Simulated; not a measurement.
# IrLiGa2, a composed functional: a self-consistent calculation at fixed positions

Program: an electronic-structure code (development build), plane waves with its own PAW datasets. The cell is strained, with displaced atoms. It was generated, and needn't be a real material.

## Input

Lengths are in Å, energies in eV and positions fractional. Keys for the starting density, mixing and convergence are left out.

```yaml
crystal:
  lattice:
    - [0.029343, 3.001988, 2.982421]
    - [2.992703, 0.01812, 2.993645]
    - [2.963954, 2.984462, 0.046869]
  atoms:
    - { symbol: Ir, position: [0.994008, 0.993907, 0.013006], spin: 1.0 }
    - { symbol: Li, position: [0.486924, 0.506421, 0.521365], spin: 0.0 }
    - { symbol: Ga, position: [0.23756, 0.252455, 0.243719], spin: 0.0 }
    - { symbol: Ga, position: [0.68098, 0.761243, 0.790703], spin: 0.0 }
kpoints:
  mp_grid: { grid: [3, 3, 3], shift: [0, 0, 0] }
magnetization:
  spin_polarized: true
scf:
  occupations: { method: fermi_dirac, width: 0.0678 }
hamiltonian:
  pseudopotentials: { kind: paw }
  xc:
    exchange: pbe
    correlation: pbe
    exx: { coeff: 0.399, omega: 0.163 }
basis:
  ecutwfc: 420
```

## Result

The hybrid ran on the mesh above. Its free energy and density were then corrected to a 5×5×5 mesh, by adding the change that a PBE run showed between the two meshes.

- Free energy: -19712.6522 eV per cell, -4928.1631 eV per atom (its zero depends on the PAW datasets)
- Valence electrons: 46
- k-points at the start of the run: 14
- Spin: collinear
- Total spin moment of the cell: about 0.3 μB

Electrons near each atom are the smooth valence density's integral over a sphere (radii in Å: Ir 1.40, Li 1.40, Ga 1.40). The spheres may overlap, only waves up to 11 Å⁻¹ are summed, and the values aren't ionic charges. The spin moments are the program's own, from other spheres that don't overlap.

| Atom | Electrons | Spin moment, μB |
|---|---|---|
| Ir 1 | 16.44 | 0.11 |
| Li 2 | 3.34 | 0.01 |
| Ga 3 | 12.37 | 0.02 |
| Ga 4 | 12.42 | 0.02 |

Long-wave Fourier components of the smooth valence density, as its integral over the cell times exp(-iG·r), in electrons:

| h k l | d, Å | Re | Im |
|---|---|---|---|
| 1 1 1 | 3.467 | 9.43 | 0.12 |
| 0 1 0 | 3.439 | 9.83 | 0.51 |
| 1 0 0 | 3.421 | 5.94 | -0.65 |
| 0 0 1 | 3.394 | 12.0 | -0.94 |
| 1 0 1 | 2.984 | -6.02 | -3.24 |
| 1 1 0 | 2.964 | -5.65 | -2.96 |
| 0 1 1 | 2.963 | -5.80 | 1.93 |
| 1 2 1 | 2.116 | 22.2 | 0.90 |
| 2 1 1 | 2.116 | 21.0 | 5.22 |
| 1 1 2 | 2.103 | 21.9 | -0.92 |
| 1 -1 0 | 2.103 | 21.1 | 4.35 |
| 0 1 -1 | 2.090 | 21.8 | 1.80 |
| 1 0 -1 | 2.075 | 20.0 | 5.85 |
| 2 1 2 | 1.806 | 2.76 | -0.15 |

This state isn't known to be the ground state.
